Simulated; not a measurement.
# Ni3IrP4Pr2, PBE: a self-consistent calculation at fixed positions

Program: an electronic-structure code (development build), plane waves with its own PAW datasets. The cell is a crystal's, with a point defect. It was generated, and needn't be a real material.

## Input

Lengths are in Å, energies in eV and positions fractional. Keys for the starting density, mixing and convergence are left out.

```yaml
crystal:
  lattice:
    - [-2.007975, 2.03135, 4.852133]
    - [4.029443, 0.0039, 0.003993]
    - [2.015775, 6.018588, -4.817471]
  atoms:
    - { symbol: Ni, position: [0.11875, 0.248023, 0.622817] }
    - { symbol: Ir, position: [0.639388, 0.263199, 0.118261] }
    - { symbol: Ni, position: [0.373289, 0.761843, 0.86921] }
    - { symbol: Ni, position: [0.879413, 0.733747, 0.372421] }
    - { symbol: P, position: [0.05965, 0.373584, 0.31029] }
    - { symbol: P, position: [0.548501, 0.345535, 0.813798] }
    - { symbol: P, position: [0.437865, 0.61373, 0.193493] }
    - { symbol: P, position: [0.918704, 0.615119, 0.687435] }
    - { symbol: Pr, position: [0.013437, 0.993934, 0.006408] }
    - { symbol: Pr, position: [0.490921, 0.004119, 0.500908] }
kpoints:
  mp_grid: { grid: [4, 5, 3], shift: [0.5, 0.0, 0.0] }
magnetization:
  spin_polarized: false
scf:
  occupations: { method: fermi_dirac }
  lower_state_search: "off"
hamiltonian:
  pseudopotentials: { kind: paw }
  xc: pbe
basis:
  ecutwfc: 420
```

## Result

- Free energy: -46354.9296 eV per cell, -4635.4930 eV per atom (its zero depends on the PAW datasets)
- Energy extrapolated to zero smearing: -46354.5122 eV per cell
- Valence electrons: 117
- k-points at the start of the run: 30
- Spin: not polarised

Electrons near each atom are the smooth valence density's integral over a sphere (radii in Å: Ni 1.38, Ir 1.40, P 1.39, Pr 1.40). The spheres may overlap, only waves up to 11 Å⁻¹ are summed, and the values aren't ionic charges.

| Atom | Electrons |
|---|---|
| Ni 1 | 17.82 |
| Ir 2 | 16.33 |
| Ni 3 | 17.88 |
| Ni 4 | 17.90 |
| P 5 | 5.03 |
| P 6 | 5.10 |
| P 7 | 4.95 |
| P 8 | 4.73 |
| Pr 9 | 10.49 |
| Pr 10 | 10.48 |

Long-wave Fourier components of the smooth valence density, as its integral over the cell times exp(-iG·r), in electrons:

| h k l | d, Å | Re | Im |
|---|---|---|---|
| 0 0 1 | 7.412 | -1.19 | 1.22 |
| 1 0 0 | 5.060 | 3.13 | -1.91 |
| 1 0 -1 | 4.845 | -43.2 | 2.72 |
| 1 0 1 | 3.728 | 7.67 | -3.89 |
| 0 1 0 | 3.723 | 6.25 | 2.43 |
| 1 -1 -1 | 3.718 | 8.12 | 3.03 |
| 0 0 2 | 3.706 | 6.99 | 2.43 |
| 0 1 1 | 3.549 | 3.58 | 4.89 |
| 1 -1 0 | 3.541 | -0.38 | -1.28 |
| 1 0 -2 | 3.481 | 0.75 | 3.62 |
| 0 1 -1 | 3.142 | -1.61 | -0.19 |
| 1 -1 -2 | 3.141 | -4.74 | 3.08 |
| 0 1 2 | 2.850 | -32.8 | -2.31 |
| 1 -1 1 | 2.845 | -32.8 | -1.65 |

This state isn't known to be the ground state.
